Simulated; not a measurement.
# ClBi2O3Yb, a composed functional: a self-consistent calculation at fixed positions

Program: an electronic-structure code (development build), plane waves with its own PAW datasets. The cell is a crystal's, with a point defect. It was generated, and needn't be a real material.

## Input

Lengths are in Å, energies in eV and positions fractional. Keys for the starting density, mixing and convergence are left out.

```yaml
crystal:
  lattice:
    - [3.871468, 0.042255, -0.098008]
    - [0.042255, 3.783223, 0.031905]
    - [-0.226792, 0.073829, 9.160552]
  atoms:
    - { symbol: Cl, position: [0.99216, 0.980694, 0.500643] }
    - { symbol: Bi, position: [0.497269, 0.498637, 0.721676] }
    - { symbol: Bi, position: [0.511955, 0.506909, 0.286778] }
    - { symbol: O, position: [0.502463, 0.98904, 0.844165] }
    - { symbol: O, position: [0.986526, 0.512361, 0.854907] }
    - { symbol: O, position: [0.976018, 0.495297, 0.148729] }
    - { symbol: Yb, position: [0.981242, 0.01047, 0.002949] }
kpoints:
  mp_grid: { grid: [5, 5, 2], shift: [0.0, 0.0, 0.5] }
magnetization:
  spin_polarized: false
scf:
  occupations: { method: fermi_dirac }
  lower_state_search: "off"
hamiltonian:
  pseudopotentials: { kind: paw }
  xc: { exchange: b88, correlation: vwn5 }
basis:
  ecutwfc: 420
```

## Result

- Free energy: -41827.2685 eV per cell, -5975.3241 eV per atom (its zero depends on the PAW datasets)
- Energy extrapolated to zero smearing: -41827.1663 eV per cell
- Valence electrons: 79
- k-points at the start of the run: 25
- Spin: not polarised

Electrons near each atom are the smooth valence density's integral over a sphere (radii in Å: Cl 1.28, Bi 1.40, O 0.95, Yb 1.40). The spheres may overlap, only waves up to 11 Å⁻¹ are summed, and the values aren't ionic charges.

| Atom | Electrons |
|---|---|
| Cl 1 | 6.23 |
| Bi 2 | 12.75 |
| Bi 3 | 12.68 |
| O 4 | 5.74 |
| O 5 | 5.73 |
| O 6 | 5.68 |
| Yb 7 | 22.11 |

Long-wave Fourier components of the smooth valence density, as its integral over the cell times exp(-iG·r), in electrons:

| h k l | d, Å | Re | Im |
|---|---|---|---|
| 0 0 1 | 9.151 | 20.9 | 4.54 |
| 0 0 2 | 4.575 | 0.12 | 5.46 |
| 1 0 0 | 3.867 | 8.78 | 4.26 |
| 0 1 0 | 3.782 | -1.18 | 0.28 |
| 1 0 -1 | 3.628 | 19.6 | 7.03 |
| 0 1 1 | 3.517 | 13.8 | 2.25 |
| 1 0 1 | 3.499 | 21.5 | -1.89 |
| 0 1 -1 | 3.474 | 14.3 | -5.06 |
| 0 0 3 | 3.050 | 9.02 | -0.22 |
| 1 0 -2 | 3.030 | 34.0 | 6.95 |
| 0 1 2 | 2.940 | 33.4 | 1.79 |
| 0 1 -2 | 2.891 | 34.8 | -3.84 |
| 1 0 2 | 2.883 | 32.5 | -3.95 |
| 1 1 0 | 2.735 | 19.9 | -0.34 |

This state isn't known to be the ground state.
